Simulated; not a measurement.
# Au2SnNd, a composed functional: a self-consistent calculation at fixed positions

Program: an electronic-structure code (development build), plane waves with its own PAW datasets. The cell is a known structure type with other elements put in, then strained and with its atoms displaced. It was generated, and needn't be a real material.

## Input

Lengths are in Å, energies in eV and positions fractional. Keys for the starting density, mixing and convergence are left out.

```yaml
crystal:
  lattice:
    - [0.002811, 3.528378, 3.546543]
    - [3.572542, 0.022165, 3.527189]
    - [3.579124, 3.515608, 0.015582]
  atoms:
    - { symbol: Au, position: [0.249308, 0.242471, 0.247701] }
    - { symbol: Au, position: [0.749537, 0.742821, 0.75376] }
    - { symbol: Sn, position: [0.001409, 0.000518, 0.985472] }
    - { symbol: Nd, position: [0.497841, 0.495983, 0.500813] }
kpoints:
  mp_grid: { grid: [5, 5, 5], shift: [0.0, 0.0, 0.5] }
magnetization:
  spin_polarized: false
scf:
  occupations: { method: fermi_dirac }
  lower_state_search: "off"
hamiltonian:
  pseudopotentials: { kind: paw }
  xc: { exchange: slater, correlation: vwn5 }
basis:
  ecutwfc: 420
```

## Result

- Free energy: -38757.7821 eV per cell, -9689.4455 eV per atom (its zero depends on the PAW datasets)
- Energy extrapolated to zero smearing: -38757.4795 eV per cell
- Valence electrons: 66
- k-points at the start of the run: 63
- Spin: not polarised

Electrons near each atom are the smooth valence density's integral over a sphere (radii in Å: Au 1.40, Sn 1.40, Nd 1.40). The spheres may overlap, only waves up to 11 Å⁻¹ are summed, and the values aren't ionic charges.

| Atom | Electrons |
|---|---|
| Au 1 | 17.88 |
| Au 2 | 17.88 |
| Sn 3 | 12.22 |
| Nd 4 | 11.57 |

Long-wave Fourier components of the smooth valence density, as its integral over the cell times exp(-iG·r), in electrons:

| h k l | d, Å | Re | Im |
|---|---|---|---|
| 1 1 1 | 4.101 | 0.56 | 0.47 |
| 1 0 0 | 4.097 | 1.22 | -0.21 |
| 0 0 1 | 4.077 | 1.72 | 0.97 |
| 0 1 0 | 4.066 | 1.25 | -0.26 |
| 0 1 1 | 3.574 | -9.57 | -0.14 |
| 1 1 0 | 3.529 | -9.50 | -1.13 |
| 1 0 1 | 3.511 | -9.54 | 0.85 |
| 1 0 -1 | 2.513 | 31.3 | -0.42 |
| 1 2 1 | 2.510 | 31.2 | 2.59 |
| 1 1 2 | 2.508 | 31.2 | 2.08 |
| 1 -1 0 | 2.501 | 31.2 | -0.92 |
| 2 1 1 | 2.501 | 31.1 | 1.66 |
| 0 1 -1 | 2.477 | 30.7 | 0.49 |
| 1 2 2 | 2.152 | 2.54 | 0.81 |

This state isn't known to be the ground state.
